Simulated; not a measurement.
# PdMn4Al8, PBE: a self-consistent calculation at fixed positions

Program: an electronic-structure code (development build), plane waves with its own PAW datasets. The cell is disordered. It was generated, and needn't be a real material.

## Input

Lengths are in Å, energies in eV and positions fractional. Keys for the starting density, mixing and convergence are left out.

```yaml
crystal:
  lattice:
    - [5.209421, -1.103364, -0.712236]
    - [1.337893, 5.63821, -0.042973]
    - [-0.248213, 1.139088, 6.374586]
  atoms:
    - { symbol: Pd, position: [0.048151, 0.081844, 0.350741] }
    - { symbol: Mn, position: [0.810389, 0.581451, 0.842337] }
    - { symbol: Mn, position: [0.527019, 0.068739, 0.807764] }
    - { symbol: Mn, position: [0.711473, 0.415077, 0.213111] }
    - { symbol: Mn, position: [0.544254, 0.071166, 0.413012] }
    - { symbol: Al, position: [0.226876, 0.37465, 0.835192] }
    - { symbol: Al, position: [0.392025, 0.707926, 0.331904] }
    - { symbol: Al, position: [0.245719, 0.392471, 0.177948] }
    - { symbol: Al, position: [0.124141, 0.782996, 0.657175] }
    - { symbol: Al, position: [0.095843, 0.466476, 0.473855] }
    - { symbol: Al, position: [0.919429, 0.142738, 0.683881] }
    - { symbol: Al, position: [0.418655, 0.696668, 0.971862] }
    - { symbol: Al, position: [0.945116, 0.764271, 0.165583] }
kpoints:
  mp_grid: { grid: [4, 3, 3], shift: [0.0, 0.0, 0.5] }
magnetization:
  spin_polarized: false
scf:
  occupations: { method: fermi_dirac }
  lower_state_search: "off"
hamiltonian:
  pseudopotentials: { kind: paw }
  xc: pbe
basis:
  ecutwfc: 420
```

## Result

- Free energy: -26857.2127 eV per cell, -2065.9394 eV per atom (its zero depends on the PAW datasets)
- Energy extrapolated to zero smearing: -26856.9586 eV per cell
- Valence electrons: 102
- k-points at the start of the run: 19
- Spin: not polarised

Electrons near each atom are the smooth valence density's integral over a sphere (radii in Å: Pd 1.40, Mn 1.40, Al 1.40). The spheres may overlap, only waves up to 11 Å⁻¹ are summed, and the values aren't ionic charges.

| Atom | Electrons |
|---|---|
| Pd 1 | 17.80 |
| Mn 2 | 14.44 |
| Mn 3 | 14.43 |
| Mn 4 | 14.85 |
| Mn 5 | 14.57 |
| Al 6 | 2.93 |
| Al 7 | 2.68 |
| Al 8 | 3.06 |
| Al 9 | 2.77 |
| Al 10 | 3.01 |
| Al 11 | 2.58 |
| Al 12 | 2.87 |
| Al 13 | 2.56 |

Long-wave Fourier components of the smooth valence density, as its integral over the cell times exp(-iG·r), in electrons:

| h k l | d, Å | Re | Im |
|---|---|---|---|
| 0 0 1 | 6.259 | -5.71 | -9.27 |
| 0 1 0 | 5.715 | 10.5 | -16.4 |
| 1 0 0 | 5.251 | -5.79 | 19.8 |
| 0 1 1 | 4.613 | -35.3 | 7.10 |
| 1 0 -1 | 4.517 | -0.87 | 17.5 |
| 1 1 0 | 3.985 | -9.54 | -9.48 |
| 0 1 -1 | 3.914 | -8.30 | 11.3 |
| 1 -1 0 | 3.759 | -11.7 | -21.3 |
| 1 -1 -1 | 3.667 | -2.63 | 1.07 |
| 1 0 1 | 3.662 | -3.37 | 0.87 |
| 1 1 -1 | 3.433 | 6.47 | 21.1 |
| 1 1 1 | 3.294 | -15.3 | -29.1 |
| 0 0 2 | 3.130 | -21.4 | 32.5 |
| 1 0 -2 | 2.978 | 4.15 | -9.83 |

This state isn't known to be the ground state.
